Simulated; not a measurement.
# Ce4H8, PBE: a self-consistent calculation at fixed positions

Program: an electronic-structure code (development build), plane waves with its own PAW datasets. The cell is a slab in vacuum. It was generated, and needn't be a real material.

## Input

Lengths are in Å, energies in eV and positions fractional. Keys for the starting density, mixing and convergence are left out.

```yaml
crystal:
  lattice:
    - [3.752706, 0.0, 0.0]
    - [1.965178, -3.222408, 0.0]
    - [0.0, 0.0, 27.38081178]
  atoms:
    - { symbol: Ce, position: [0.218725, 0.032921, 0.3348913] }
    - { symbol: Ce, position: [0.452575, 0.549159, 0.43706772] }
    - { symbol: Ce, position: [0.869465, 0.885943, 0.5506083] }
    - { symbol: Ce, position: [0.069837, 0.295405, 0.66457249] }
    - { symbol: H, position: [0.416038, 0.561553, 0.36207823] }
    - { symbol: H, position: [0.79941, 0.935287, 0.46816633] }
    - { symbol: H, position: [0.153819, 0.189059, 0.58417975] }
    - { symbol: H, position: [0.521195, 0.487241, 0.68956362] }
    - { symbol: H, position: [0.881166, 0.829551, 0.31043638] }
    - { symbol: H, position: [0.167339, 0.15707, 0.41896872] }
    - { symbol: H, position: [0.488442, 0.488573, 0.52227566] }
    - { symbol: H, position: [0.8669, 0.838363, 0.63703344] }
kpoints:
  mp_grid: { grid: [6, 6, 1], shift: [0.5, 0.0, 0.0] }
magnetization:
  spin_polarized: false
scf:
  occupations: { method: gaussian, width: 0.0132 }
  lower_state_search: "off"
hamiltonian:
  pseudopotentials: { kind: paw }
  xc: pbe
efield:
  axis: 3
  dipole_correction: true
basis:
  ecutwfc: 420
```

## Result

- Free energy: -26430.6060 eV per cell, -2202.5505 eV per atom (its zero depends on the PAW datasets)
- Energy extrapolated to zero smearing: -26430.6048 eV per cell
- Valence electrons: 56
- k-points at the start of the run: 18
- Spin: not polarised

Electrons near each atom are the smooth valence density's integral over a sphere (radii in Å: Ce 1.40, H 0.66). The spheres may overlap, only waves up to 11 Å⁻¹ are summed, and the values aren't ionic charges.

| Atom | Electrons |
|---|---|
| Ce 1 | 9.59 |
| Ce 2 | 9.46 |
| Ce 3 | 9.38 |
| Ce 4 | 9.46 |
| H 5 | 0.83 |
| H 6 | 0.70 |
| H 7 | 0.70 |
| H 8 | 0.73 |
| H 9 | 0.72 |
| H 10 | 0.73 |
| H 11 | 0.72 |
| H 12 | 0.73 |

Long-wave Fourier components of the smooth valence density, as its integral over the cell times exp(-iG·r), in electrons:

| h k l | d, Å | Re | Im |
|---|---|---|---|
| 0 0 1 | 27.381 | -40.0 | -0.93 |
| 0 0 2 | 13.690 | 7.40 | 1.39 |
| 0 0 3 | 9.127 | 12.9 | -1.23 |
| 0 0 4 | 6.845 | -9.10 | 0.57 |
| 0 0 5 | 5.476 | -4.80 | 0.39 |
| 0 0 6 | 4.564 | 8.53 | -1.48 |
| 0 0 7 | 3.912 | 2.40 | 2.49 |
| 0 0 8 | 3.423 | -15.6 | -3.14 |
| 1 1 0 | 3.282 | 3.08 | -2.70 |
| 1 1 1 | 3.258 | -6.10 | -5.28 |
| 1 1 -1 | 3.258 | -1.52 | 3.70 |
| 0 1 0 | 3.222 | 2.43 | -0.43 |
| 1 0 0 | 3.204 | 4.02 | -4.65 |
| 0 1 1 | 3.200 | 2.26 | -4.54 |

This state isn't known to be the ground state.
